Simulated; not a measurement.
# OC2NPH4, BLYP: a self-consistent calculation at fixed positions

Program: an electronic-structure code (development build), plane waves with its own PAW datasets. The system is an isolated atom, molecule or cluster in a periodic box.

## Input

Lengths are in Å, energies in eV and positions fractional. Keys for the starting density, mixing and convergence are left out.

```yaml
crystal:
  lattice:
    - [13.891268, 0.0, 0.0]
    - [0.0, 12.221461, 0.0]
    - [0.0, 0.0, 12.565757]
  atoms:
    - { symbol: O, position: [0.448283942, 0.453607478, 0.382067268] }
    - { symbol: C, position: [0.413815774, 0.555401836, 0.420024583] }
    - { symbol: "N", position: [0.461531502, 0.607169344, 0.487660755] }
    - { symbol: P, position: [0.575782965, 0.567911904, 0.541152197] }
    - { symbol: C, position: [0.587449013, 0.445793023, 0.587533477] }
    - { symbol: H, position: [0.447213012, 0.403621257, 0.440187886] }
    - { symbol: H, position: [0.345610231, 0.585794414, 0.392090851] }
    - { symbol: H, position: [0.654389769, 0.420587677, 0.617932732] }
    - { symbol: H, position: [0.525820468, 0.392830656, 0.586262333] }
kpoints:
  mp_grid: { grid: [1, 1, 1], shift: [0.0, 0.0, 0.0] }
magnetization:
  spin_polarized: false
scf:
  occupations: { method: fermi_dirac }
  lower_state_search: "off"
hamiltonian:
  pseudopotentials: { kind: paw }
  xc: blyp
basis:
  ecutwfc: 420
```

## Result

- Free energy: -2279.4872 eV per cell, -253.2764 eV per atom (its zero depends on the PAW datasets)
- Energy extrapolated to zero smearing: -2279.4872 eV per cell
- Valence electrons: 28
- k-points at the start of the run: 1
- Spin: not polarised

Electrons near each atom are the smooth valence density's integral over a sphere (radii in Å: O 0.95, C 1.06, N 1.02, P 1.39, H 0.66). The spheres may overlap, only waves up to 11 Å⁻¹ are summed, and the values aren't ionic charges.

| Atom | Electrons |
|---|---|
| O 1 | 5.97 |
| C 2 | 5.01 |
| N 3 | 5.35 |
| P 4 | 5.31 |
| C 5 | 4.47 |
| H 6 | 1.09 |
| H 7 | 0.89 |
| H 8 | 0.90 |
| H 9 | 0.89 |

Long-wave Fourier components of the smooth valence density, as its integral over the cell times exp(-iG·r), in electrons:

| h k l | d, Å | Re | Im |
|---|---|---|---|
| 1 0 0 | 13.891 | -24.3 | -0.91 |
| 0 0 1 | 12.566 | -23.6 | -2.82 |
| 0 1 0 | 12.222 | -24.2 | 2.33 |
| 1 0 1 | 9.319 | 15.5 | 3.39 |
| 1 0 -1 | 9.319 | 25.5 | -2.13 |
| 1 1 0 | 9.176 | 22.2 | -1.22 |
| 1 -1 0 | 9.176 | 19.6 | 2.83 |
| 0 1 1 | 8.761 | 20.7 | -0.05 |
| 0 1 -1 | 8.761 | 19.7 | -5.48 |
| 1 1 1 | 7.410 | -14.5 | -0.48 |
| 1 1 -1 | 7.410 | -22.9 | 4.30 |
| 1 -1 1 | 7.410 | -11.8 | -5.88 |
| 1 -1 -1 | 7.410 | -21.1 | -0.06 |
| 2 0 0 | 6.946 | 15.2 | 2.31 |

This state isn't known to be the ground state.
